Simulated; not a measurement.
# Te6Er3, a composed functional: a self-consistent calculation at fixed positions

Program: an electronic-structure code (development build), plane waves with its own PAW datasets. The cell is a known structure type with other elements put in, at an estimated volume. It was generated, and needn't be a real material.

## Input

Lengths are in Å, energies in eV and positions fractional. Keys for the starting density, mixing and convergence are left out.

```yaml
crystal:
  lattice:
    - [0.0, 3.7685366, 0.0]
    - [3.21563203, -1.8842683, 6.93653342]
    - [6.75019178, 0.0, -6.93653342]
  atoms:
    - { symbol: Te, position: [0.9944, 0.9888, 0.6913] }
    - { symbol: Te, position: [0.0056, 0.0112, 0.3087] }
    - { symbol: Er, position: [0.6396, 0.2792, 0.2903] }
    - { symbol: Er, position: [0.3604, 0.7208, 0.7097] }
    - { symbol: Te, position: [0.2972, 0.5944, 0.3765] }
    - { symbol: Te, position: [0.7028, 0.4056, 0.6235] }
    - { symbol: Er, position: [0.0, 0.0, 0.0] }
    - { symbol: Te, position: [0.6483, 0.2966, 0.0115] }
    - { symbol: Te, position: [0.3517, 0.7034, 0.9885] }
kpoints:
  mp_grid: { grid: [5, 3, 2], shift: [0.0, 0.5, 0.5] }
magnetization:
  spin_polarized: false
scf:
  occupations: { method: cold, width: 0.0652 }
  lower_state_search: "off"
hamiltonian:
  pseudopotentials: { kind: paw }
  xc:
    exchange: { pbe: { weight: 1.0, kappa: 1.011, mu: 0.1065 } }
    correlation: { pbe: { weight: 1.0, beta: 0.0617 } }
basis:
  ecutwfc: 420
```

## Result

- Free energy: -77095.0731 eV per cell, -8566.1192 eV per atom (its zero depends on the PAW datasets)
- Energy extrapolated to zero smearing: -77095.1005 eV per cell
- Valence electrons: 162
- k-points at the start of the run: 15
- Spin: not polarised

Electrons near each atom are the smooth valence density's integral over a sphere (radii in Å: Te 1.40, Er 1.40). The spheres may overlap, only waves up to 11 Å⁻¹ are summed, and the values aren't ionic charges.

| Atom | Electrons |
|---|---|
| Te 1 | 14.14 |
| Te 2 | 14.14 |
| Er 3 | 20.25 |
| Er 4 | 20.25 |
| Te 5 | 14.07 |
| Te 6 | 14.07 |
| Er 7 | 20.21 |
| Te 8 | 14.16 |
| Te 9 | 14.16 |

Long-wave Fourier components of the smooth valence density, as the integral over the cell of the density times exp(-iG·r), in electrons:

| h k l | d, Å | Re | Im |
|---|---|---|---|
| 0 0 1 | 9.041 | 8.05 | 0.00 |
| 0 1 0 | 7.142 | 9.30 | 0.00 |
| 0 1 -1 | 6.936 | 50.9 | 0.00 |
| 0 1 1 | 4.829 | -9.75 | 0.00 |
| 0 1 -2 | 4.641 | -3.15 | 0.00 |
| 0 0 2 | 4.521 | -6.77 | 0.00 |
| 0 2 -1 | 3.820 | -3.28 | 0.00 |
| 1 0 0 | 3.644 | -2.11 | 0.00 |
| 1 -1 0 | 3.644 | -2.11 | 0.00 |
| 0 2 0 | 3.571 | -2.52 | 0.00 |
| 1 0 -1 | 3.492 | -4.88 | 0.00 |
| 1 -1 1 | 3.492 | -4.88 | 0.00 |
| 0 2 -2 | 3.468 | -8.71 | 0.00 |
| 0 1 2 | 3.322 | 0.75 | 0.00 |

This state isn't known to be the ground state. Spin polarisation was switched off, and a magnetic state may lie much lower.
